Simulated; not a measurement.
# Er3Cr3Cd3, PBE: a self-consistent calculation at fixed positions

Program: an electronic-structure code (development build), plane waves with its own PAW datasets. The cell is a known structure type with other elements put in, at an estimated volume. It was generated, and needn't be a real material.

## Input

Lengths are in Å, energies in eV and positions fractional. Keys for the starting density, mixing and convergence are left out.

```yaml
crystal:
  lattice:
    - [3.63855147, 6.30215121, 0.0]
    - [-3.63855147, 6.30215121, 0.0]
    - [0.0, 0.0, 3.76025238]
  atoms:
    - { symbol: Er, position: [0.59347, 0.40653, 0.0], spin: 3.0 }
    - { symbol: Er, position: [0.40653, 0.0, 0.0], spin: -3.0 }
    - { symbol: Er, position: [0.0, 0.59347, 0.0], spin: 3.0 }
    - { symbol: Cr, position: [0.0, 0.0, 0.0], spin: -3.0 }
    - { symbol: Cr, position: [0.6667, 0.6666, 0.5], spin: 3.0 }
    - { symbol: Cr, position: [0.3333, 0.3334, 0.5], spin: -3.0 }
    - { symbol: Cd, position: [0.25365, 0.74635, 0.5] }
    - { symbol: Cd, position: [0.74635, 0.0, 0.5] }
    - { symbol: Cd, position: [0.0, 0.25365, 0.5] }
kpoints:
  mp_grid: { grid: [3, 3, 5], shift: [0.0, 0.0, 0.5] }
magnetization:
  spin_polarized: true
scf:
  occupations: { method: cold, width: 0.2637 }
hamiltonian:
  pseudopotentials: { kind: paw }
  xc: pbe
basis:
  ecutwfc: 420
```

## Result

- Free energy: -71154.7674 eV per cell, -7906.0853 eV per atom (its zero depends on the PAW datasets)
- Energy extrapolated to zero smearing: -71154.7163 eV per cell
- Valence electrons: 168
- k-points at the start of the run: 15
- Spin: collinear
- Total spin moment of the cell: about -1.2 μB

Electrons near each atom are the smooth valence density's integral over a sphere (radii in Å: Er 1.40, Cr 1.40, Cd 1.40). The spheres may overlap, only waves up to 11 Å⁻¹ are summed, and the values aren't ionic charges. The spin moments are the program's own, from other spheres that don't overlap.

| Atom | Electrons | Spin moment, μB |
|---|---|---|
| Er 1 | 20.08 | 2.59 |
| Er 2 | 20.08 | -2.61 |
| Er 3 | 20.08 | 2.59 |
| Cr 4 | 13.42 | -3.32 |
| Cr 5 | 13.30 | 3.16 |
| Cr 6 | 13.30 | -3.22 |
| Cd 7 | 19.07 | -0.02 |
| Cd 8 | 19.07 | -0.01 |
| Cd 9 | 19.07 | -0.02 |

Long-wave Fourier components of the smooth valence density, as its integral over the cell times exp(-iG·r), in electrons:

| h k l | d, Å | Re | Im |
|---|---|---|---|
| 0 1 0 | 6.302 | 4.17 | 0.00 |
| 1 0 0 | 6.302 | 4.19 | 0.00 |
| 1 1 0 | 6.302 | 4.18 | -0.01 |
| 0 0 1 | 3.760 | -7.26 | 0.00 |
| 1 -1 0 | 3.639 | -4.88 | -1.99 |
| 1 2 0 | 3.639 | -4.90 | -1.97 |
| 2 1 0 | 3.639 | -4.89 | 1.98 |
| 0 1 1 | 3.229 | -3.87 | 0.00 |
| 0 1 -1 | 3.229 | -3.87 | 0.00 |
| 1 0 1 | 3.229 | -3.88 | 0.01 |
| 1 0 -1 | 3.229 | -3.88 | 0.01 |
| 1 1 1 | 3.229 | -3.88 | 0.00 |
| 1 1 -1 | 3.229 | -3.88 | 0.00 |
| 0 2 0 | 3.151 | 12.6 | -0.03 |

A later search on this cell and these settings reached a state 1.1 meV per atom lower, so the state above isn't the ground state. An open f shell has many self-consistent states, and a run often ends in a higher one.
